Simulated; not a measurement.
# Pb2Au4Zr2S8, a composed functional: a self-consistent calculation at fixed positions

Program: an electronic-structure code (development build), plane waves with its own PAW datasets. The cell is a known structure type with other elements put in, at an estimated volume, with no exact symmetry. It was generated, and needn't be a real material.

## Input

Lengths are in Å, energies in eV and positions fractional. Keys for the starting density, mixing and convergence are left out.

```yaml
crystal:
  lattice:
    - [0.02404848, 7.94413408, -0.23730552]
    - [7.75368639, -3.94944276, 0.22043537]
    - [2.13525682, 0.19078262, -5.8472452]
  atoms:
    - { symbol: Pb, position: [0.615243, 0.00095, 0.747898] }
    - { symbol: Pb, position: [0.377334, 0.992952, 0.258007] }
    - { symbol: Au, position: [0.627806, 0.502073, 0.759491] }
    - { symbol: Au, position: [0.122011, 0.496412, 0.735883] }
    - { symbol: Au, position: [0.376837, 0.508689, 0.227011] }
    - { symbol: Au, position: [0.869181, 0.494999, 0.274957] }
    - { symbol: Zr, position: [0.124805, 0.998919, 0.744447] }
    - { symbol: Zr, position: [0.883544, 0.997837, 0.243243] }
    - { symbol: S, position: [0.213819, 0.195893, 0.00274] }
    - { symbol: S, position: [0.996799, 0.811937, 0.496325] }
    - { symbol: S, position: [0.803573, 0.802935, 0.014733] }
    - { symbol: S, position: [0.990515, 0.200021, 0.505026] }
    - { symbol: S, position: [0.449208, 0.217147, 0.531037] }
    - { symbol: S, position: [0.230243, 0.788838, 0.975676] }
    - { symbol: S, position: [0.5633, 0.787588, 0.465183] }
    - { symbol: S, position: [0.757839, 0.213113, 0.042371] }
kpoints:
  mp_grid: { grid: [3, 3, 3], shift: [0.5, 0.0, 0.0] }
magnetization:
  spin_polarized: false
scf:
  occupations: { method: cold, width: 0.2332 }
  lower_state_search: "off"
hamiltonian:
  pseudopotentials: { kind: paw }
  xc:
    exchange: { pbe: { weight: 1.0, kappa: 1.295, mu: 0.226 } }
    correlation: lda
basis:
  ecutwfc: 420
```

## Result

- Free energy: -92974.0203 eV per cell, -5810.8763 eV per atom (its zero depends on the PAW datasets)
- Energy extrapolated to zero smearing: -92974.0273 eV per cell
- Valence electrons: 176
- k-points at the start of the run: 14
- Spin: not polarised

Electrons near each atom are the smooth valence density's integral over a sphere (radii in Å: Pb 1.40, Au 1.40, Zr 1.40, S 1.32). The spheres may overlap, only waves up to 11 Å⁻¹ are summed, and the values aren't ionic charges.

| Atom | Electrons |
|---|---|
| Pb 1 | 11.97 |
| Pb 2 | 11.99 |
| Au 3 | 17.55 |
| Au 4 | 17.54 |
| Au 5 | 17.54 |
| Au 6 | 17.55 |
| Zr 7 | 10.17 |
| Zr 8 | 10.25 |
| S 9 | 5.45 |
| S 10 | 5.51 |
| S 11 | 5.50 |
| S 12 | 5.40 |
| S 13 | 5.40 |
| S 14 | 5.38 |
| S 15 | 5.40 |
| S 16 | 5.34 |

Long-wave Fourier components of the smooth valence density, as its integral over the cell times exp(-iG·r), in electrons:

| h k l | d, Å | Re | Im |
|---|---|---|---|
| 0 1 0 | 7.329 | -12.4 | 0.72 |
| 1 -1 0 | 7.021 | 1.53 | -0.96 |
| 1 0 0 | 6.933 | 1.37 | 0.90 |
| 0 0 1 | 5.867 | -1.35 | -0.86 |
| 0 1 1 | 5.566 | 1.78 | -0.12 |
| 1 0 1 | 5.030 | -1.30 | -1.67 |
| 1 -1 -1 | 4.752 | 1.42 | 1.51 |
| 1 -1 1 | 4.287 | 2.37 | 1.18 |
| 1 -2 0 | 4.188 | -1.71 | -3.13 |
| 1 1 0 | 4.132 | -1.86 | -2.08 |
| 1 0 -1 | 4.076 | -2.11 | -1.97 |
| 1 1 1 | 4.020 | 3.73 | -0.22 |
| 0 1 -1 | 3.982 | -1.39 | 0.95 |
| 2 -1 0 | 3.966 | 1.30 | 0.07 |

This state isn't known to be the ground state.
